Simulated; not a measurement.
# VH3, a composed functional: a self-consistent calculation at fixed positions

Program: an electronic-structure code (development build), plane waves with its own PAW datasets. The system is an isolated atom, molecule or cluster in a periodic box.

## Input

Lengths are in Å, energies in eV and positions fractional. Keys for the starting density, mixing and convergence are left out.

```yaml
crystal:
  lattice:
    - [13.370918, 0.0, 0.0]
    - [0.0, 13.370918, 0.0]
    - [0.0, 0.0, 13.370918]
  atoms:
    - { symbol: V, position: [0.5, 0.5, 0.5], spin: 2 }
    - { symbol: H, position: [0.637844142, 0.5, 0.5] }
    - { symbol: H, position: [0.431077929, 0.619376529, 0.5] }
    - { symbol: H, position: [0.431077929, 0.380623471, 0.5] }
kpoints:
  mp_grid: { grid: [1, 1, 1], shift: [0, 0, 0] }
magnetization:
  spin_polarized: true
scf:
  occupations: { method: fermi_dirac }
hamiltonian:
  pseudopotentials: { kind: paw }
  xc:
    exchange: hjs_pbesol
    correlation: pbesol
    exx: { coeff: 0.172, omega: 0.223 }
basis:
  ecutwfc: 420
```

## Result

- Free energy: -2932.3520 eV per cell, -733.0880 eV per atom (its zero depends on the PAW datasets)
- Energy extrapolated to zero smearing: -2932.3520 eV per cell
- Valence electrons: 16
- k-points at the start of the run: 1
- Spin: collinear
- Total spin moment of the cell: about 2.0 μB

Electrons near each atom are the smooth valence density's integral over a sphere (radii in Å: V 1.40, H 0.66). The spheres may overlap, only waves up to 11 Å⁻¹ are summed, and the values aren't ionic charges. The spin moments are the program's own, from other spheres that don't overlap.

| Atom | Electrons | Spin moment, μB |
|---|---|---|
| V 1 | 11.68 | 1.65 |
| H 2 | 0.61 | -0.08 |
| H 3 | 0.61 | -0.08 |
| H 4 | 0.61 | -0.08 |

Long-wave Fourier components of the smooth valence density, as its integral over the cell times exp(-iG·r), in electrons:

| h k l | d, Å | Re | Im |
|---|---|---|---|
| 0 0 1 | 13.371 | -15.6 | 0.00 |
| 0 1 0 | 13.371 | -14.9 | 0.00 |
| 1 0 0 | 13.371 | -14.9 | -0.09 |
| 0 1 1 | 9.455 | 14.6 | 0.00 |
| 0 1 -1 | 9.455 | 14.6 | 0.00 |
| 1 0 1 | 9.455 | 14.6 | 0.09 |
| 1 0 -1 | 9.455 | 14.6 | 0.09 |
| 1 1 0 | 9.455 | 14.0 | -0.17 |
| 1 -1 0 | 9.455 | 14.0 | -0.17 |
| 1 1 1 | 7.720 | -13.7 | 0.17 |
| 1 1 -1 | 7.720 | -13.7 | 0.17 |
| 1 -1 1 | 7.720 | -13.7 | 0.17 |
| 1 -1 -1 | 7.720 | -13.7 | 0.17 |
| 0 0 2 | 6.686 | 14.6 | 0.00 |

This state isn't known to be the ground state.
